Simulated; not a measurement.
# NaBr6YCs2, a composed functional: a self-consistent calculation at fixed positions

Program: an electronic-structure code (development build), plane waves with its own PAW datasets. The cell matches entry 4344488 of the Crystallography Open Database, at 1.034 times its volume per atom.

## Input

Lengths are in Å, energies in eV and positions fractional. Keys for the starting density, mixing and convergence are left out.

```yaml
crystal:
  lattice:
    - [0.0, 5.714886, 5.714886]
    - [5.714886, 0.0, 5.714886]
    - [5.714886, 5.714886, 0.0]
  atoms:
    - { symbol: Na, position: [0.5, 0.5, 0.5] }
    - { symbol: Br, position: [0.7554, 0.2446, 0.2446] }
    - { symbol: Br, position: [0.2446, 0.7554, 0.2446] }
    - { symbol: Br, position: [0.2446, 0.7554, 0.7554] }
    - { symbol: Br, position: [0.7554, 0.2446, 0.7554] }
    - { symbol: Br, position: [0.2446, 0.2446, 0.7554] }
    - { symbol: Br, position: [0.7554, 0.7554, 0.2446] }
    - { symbol: "Y", position: [0.0, 0.0, 0.0] }
    - { symbol: Cs, position: [0.25, 0.25, 0.25] }
    - { symbol: Cs, position: [0.75, 0.75, 0.75] }
kpoints:
  mp_grid: { grid: [3, 3, 3], shift: [0.0, 0.0, 0.0] }
magnetization:
  spin_polarized: false
scf:
  occupations: { method: fermi_dirac }
  lower_state_search: "off"
hamiltonian:
  pseudopotentials: { kind: paw }
  xc: { exchange: b88, correlation: lyp }
basis:
  ecutwfc: 420
```

## Result

- Free energy: -33517.4145 eV per cell, -3351.7414 eV per atom (its zero depends on the PAW datasets)
- Energy extrapolated to zero smearing: -33517.4145 eV per cell
- Valence electrons: 80
- k-points at the start of the run: 4
- Spin: not polarised

Electrons near each atom are the smooth valence density's integral over a sphere (radii in Å: Na 1.40, Br 1.40, Y 1.40, Cs 1.40). The spheres may overlap, only waves up to 11 Å⁻¹ are summed, and the values aren't ionic charges.

| Atom | Electrons |
|---|---|
| Na 1 | 8.24 |
| Br 2 | 6.12 |
| Br 3 | 6.12 |
| Br 4 | 6.12 |
| Br 5 | 6.12 |
| Br 6 | 6.12 |
| Br 7 | 6.12 |
| Y 8 | 8.78 |
| Cs 9 | 6.66 |
| Cs 10 | 6.66 |

Long-wave Fourier components of the smooth valence density, as its integral over the cell times exp(-iG·r), in electrons:

| h k l | d, Å | Re | Im |
|---|---|---|---|
| 1 1 1 | 6.599 | 1.97 | 0.00 |
| 0 0 1 | 6.599 | 1.97 | 0.00 |
| 0 1 0 | 6.599 | 1.97 | 0.00 |
| 1 0 0 | 6.599 | 1.97 | 0.00 |
| 0 1 1 | 5.715 | 14.9 | 0.00 |
| 1 0 1 | 5.715 | 14.9 | 0.00 |
| 1 1 0 | 5.715 | 14.9 | 0.00 |
| 1 1 2 | 4.041 | 14.7 | 0.00 |
| 1 2 1 | 4.041 | 14.7 | 0.00 |
| 1 -1 0 | 4.041 | 14.7 | 0.00 |
| 2 1 1 | 4.041 | 14.7 | 0.00 |
| 0 1 -1 | 4.041 | 14.7 | 0.00 |
| 1 0 -1 | 4.041 | 14.7 | 0.00 |
| 0 1 2 | 3.446 | -1.26 | 0.00 |

This state isn't known to be the ground state.
